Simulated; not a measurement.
# S2CuMn, r2SCAN: a self-consistent calculation at fixed positions

Program: an electronic-structure code (development build), plane waves with its own PAW datasets. The cell is a known structure type with other elements put in, then strained and with its atoms displaced. It was generated, and needn't be a real material.

## Input

Lengths are in Å, energies in eV and positions fractional. Keys for the starting density, mixing and convergence are left out.

```yaml
crystal:
  lattice:
    - [1.871431, 3.156719, 0.074001]
    - [-1.725366, 3.072389, 0.108686]
    - [-0.056655, 0.172283, 6.139795]
  atoms:
    - { symbol: S, position: [0.350446, 0.315826, 0.768291] }
    - { symbol: S, position: [0.684146, 0.691834, 0.23817] }
    - { symbol: Cu, position: [0.345589, 0.340752, 0.402212] }
    - { symbol: Mn, position: [0.004187, 0.000155, 0.001675] }
kpoints:
  mp_grid: { grid: [6, 6, 3], shift: [0.0, 0.0, 0.5] }
magnetization:
  spin_polarized: true
scf:
  occupations: { method: methfessel_paxton, width: 0.0163 }
hamiltonian:
  pseudopotentials: { kind: paw }
  xc: r2scan
basis:
  ecutwfc: 500
```

## Result

- Free energy: -12349.3056 eV per cell, -3087.3264 eV per atom (its zero depends on the PAW datasets)
- Energy extrapolated to zero smearing: -12349.3056 eV per cell
- Valence electrons: 46
- k-points at the start of the run: 56
- Spin: collinear
- Total spin moment of the cell: about 4.0 μB

Electrons near each atom are the smooth valence density's integral over a sphere (radii in Å: S 1.32, Cu 1.40, Mn 1.40). The spheres may overlap, only waves up to 11 Å⁻¹ are summed, and the values aren't ionic charges. The spin moments are the program's own, from other spheres that don't overlap.

| Atom | Electrons | Spin moment, μB |
|---|---|---|
| S 1 | 5.38 | -0.08 |
| S 2 | 5.58 | -0.03 |
| Cu 3 | 18.77 | -0.10 |
| Mn 4 | 14.11 | 3.92 |

Long-wave Fourier components of the smooth valence density, as its integral over the cell times exp(-iG·r), in electrons:

| h k l | d, Å | Re | Im |
|---|---|---|---|
| 0 0 1 | 6.131 | -0.07 | -10.2 |
| 1 0 0 | 3.177 | -0.66 | -12.2 |
| 1 1 0 | 3.108 | 1.32 | 13.8 |
| 0 0 2 | 3.066 | 10.0 | 13.9 |
| 0 1 0 | 3.049 | 0.44 | -12.3 |
| 1 1 1 | 2.840 | 18.0 | -7.21 |
| 1 0 1 | 2.834 | 13.6 | 13.3 |
| 1 0 -1 | 2.808 | 18.9 | 5.11 |
| 0 1 1 | 2.781 | 13.2 | 13.8 |
| 1 1 -1 | 2.710 | 9.78 | -14.1 |
| 0 1 -1 | 2.681 | 18.3 | 5.29 |
| 1 1 2 | 2.249 | -2.91 | -1.31 |
| 1 0 2 | 2.219 | 17.2 | -10.6 |
| 0 1 2 | 2.213 | 17.2 | -10.0 |

This state isn't known to be the ground state.
